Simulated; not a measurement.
# Br4S4, r2SCAN0: a self-consistent calculation at fixed positions

Program: an electronic-structure code (development build), plane waves with its own PAW datasets. The cell is a known structure type with other elements put in, at an estimated volume. It was generated, and needn't be a real material.

## Input

Lengths are in Å, energies in eV and positions fractional. Keys for the starting density, mixing and convergence are left out.

```yaml
crystal:
  lattice:
    - [-13.775929, 0.0, 0.0]
    - [0.0, -3.301758, 2.599204]
    - [0.0, 3.301758, 2.599204]
  atoms:
    - { symbol: Br, position: [0.83361, 0.9389, 0.0611] }
    - { symbol: Br, position: [0.16639, 0.0611, 0.9389] }
    - { symbol: Br, position: [0.66639, 0.4389, 0.5611] }
    - { symbol: Br, position: [0.33361, 0.5611, 0.4389] }
    - { symbol: S, position: [0.94816, 0.1849, 0.4403] }
    - { symbol: S, position: [0.05184, 0.4403, 0.1849] }
    - { symbol: S, position: [0.55184, 0.6849, 0.9403] }
    - { symbol: S, position: [0.44816, 0.9403, 0.6849] }
kpoints:
  mp_grid: { grid: [1, 3, 3], shift: [0, 0, 0] }
magnetization:
  spin_polarized: false
scf:
  occupations: { method: cold, width: 0.0439 }
hamiltonian:
  pseudopotentials: { kind: paw }
  xc: r2scan0
basis:
  ecutwfc: 500
```

## Result

The hybrid ran on the mesh above. Its free energy and density were then corrected to a 2×5×5 mesh, by adding the change that an r2SCAN run showed between the two meshes.

- Free energy: -14790.3217 eV per cell, -1848.7902 eV per atom (its zero depends on the PAW datasets)
- Valence electrons: 52
- k-points at the start of the run: 4
- Spin: not polarised

Electrons near each atom are the smooth valence density's integral over a sphere (radii in Å: Br 1.40, S 1.32). The spheres may overlap, only waves up to 11 Å⁻¹ are summed, and the values aren't ionic charges.

| Atom | Electrons |
|---|---|
| Br 1 | 6.00 |
| Br 2 | 6.00 |
| Br 3 | 6.00 |
| Br 4 | 6.00 |
| S 5 | 5.11 |
| S 6 | 5.11 |
| S 7 | 5.11 |
| S 8 | 5.11 |

Long-wave Fourier components of the smooth valence density, as its integral over the cell times exp(-iG·r), in electrons:

| h k l | d, Å | Re | Im |
|---|---|---|---|
| 2 0 0 | 6.888 | 4.34 | 0.00 |
| 1 1 0 | 3.916 | 3.94 | -8.47 |
| 1 -1 0 | 3.916 | 3.94 | 8.47 |
| 1 0 1 | 3.916 | 3.94 | -8.47 |
| 1 0 -1 | 3.916 | 3.94 | 8.47 |
| 2 1 0 | 3.513 | -2.54 | 4.77 |
| 2 -1 0 | 3.513 | 2.54 | 4.77 |
| 2 0 1 | 3.513 | 2.54 | -4.77 |
| 2 0 -1 | 3.513 | -2.54 | -4.77 |
| 4 0 0 | 3.444 | -3.93 | 0.00 |
| 0 1 -1 | 3.302 | 8.89 | 0.00 |
| 1 1 -1 | 3.211 | -11.0 | 0.00 |
| 1 -1 1 | 3.211 | 11.0 | 0.00 |
| 3 0 1 | 3.052 | -12.1 | -3.59 |

This state isn't known to be the ground state.
